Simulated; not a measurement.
# La2TiMgO6, PBEsol: a self-consistent calculation at fixed positions

Program: an electronic-structure code (development build), plane waves with its own PAW datasets. The cell is a known structure type with other elements put in, at an estimated volume. It was generated, and needn't be a real material.

## Input

Lengths are in Å, energies in eV and positions fractional. Keys for the starting density, mixing and convergence are left out.

```yaml
crystal:
  lattice:
    - [0.00036989, 5.57114951, 0.0]
    - [5.57169081, 0.0, 0.0]
    - [2.78411325, 2.78493422, -3.96315823]
  atoms:
    - { symbol: La, position: [0.2477, 0.7505, 0.5028] }
    - { symbol: La, position: [0.7523, 0.2495, 0.4972] }
    - { symbol: Ti, position: [0.0, 0.0, 0.0] }
    - { symbol: Mg, position: [0.5, 0.5, 0.0] }
    - { symbol: O, position: [0.25133, 0.23293, 0.51034] }
    - { symbol: O, position: [0.74867, 0.76707, 0.48966] }
    - { symbol: O, position: [0.20984, 0.26875, 0.009] }
    - { symbol: O, position: [0.79016, 0.73125, 0.991] }
    - { symbol: O, position: [0.27428, 0.78411, 0.98446] }
    - { symbol: O, position: [0.72572, 0.21589, 0.01554] }
kpoints:
  mp_grid: { grid: [4, 4, 5], shift: [0.0, 0.0, 0.0] }
magnetization:
  spin_polarized: false
scf:
  occupations: { method: fermi_dirac }
hamiltonian:
  pseudopotentials: { kind: paw }
  xc: pbesol
basis:
  ecutwfc: 420
```

## Result

- Free energy: -20090.8863 eV per cell, -2009.0886 eV per atom (its zero depends on the PAW datasets)
- Energy extrapolated to zero smearing: -20090.8863 eV per cell
- Valence electrons: 80
- k-points at the start of the run: 42
- Spin: not polarised

Electrons near each atom are the smooth valence density's integral over a sphere (radii in Å: La 1.40, Ti 1.40, Mg 1.40, O 0.95). The spheres may overlap, only waves up to 11 Å⁻¹ are summed, and the values aren't ionic charges.

| Atom | Electrons |
|---|---|
| La 1 | 8.07 |
| La 2 | 8.07 |
| Ti 3 | 12.30 |
| Mg 4 | 10.11 |
| O 5 | 5.69 |
| O 6 | 5.69 |
| O 7 | 5.70 |
| O 8 | 5.70 |
| O 9 | 5.69 |
| O 10 | 5.69 |

Long-wave Fourier components of the smooth valence density, as its integral over the cell times exp(-iG·r), in electrons:

| h k l | d, Å | Re | Im |
|---|---|---|---|
| 0 1 0 | 4.559 | 3.15 | 0.00 |
| 1 0 0 | 4.558 | 2.07 | 0.00 |
| 1 0 1 | 4.558 | 3.27 | 0.00 |
| 0 1 1 | 4.557 | -0.47 | 0.00 |
| 0 0 1 | 3.963 | 15.3 | 0.00 |
| 1 1 1 | 3.940 | 14.9 | 0.00 |
| 1 -1 0 | 3.939 | 14.5 | 0.00 |
| 1 1 0 | 2.795 | 11.6 | 0.00 |
| 1 -1 1 | 2.794 | 11.9 | 0.00 |
| 1 -1 -1 | 2.794 | 11.3 | 0.00 |
| 1 1 2 | 2.793 | 12.0 | 0.00 |
| 0 2 1 | 2.786 | 12.8 | 0.00 |
| 2 0 1 | 2.786 | 13.1 | 0.00 |
| 0 1 -1 | 2.388 | 0.09 | 0.00 |

This state isn't known to be the ground state.
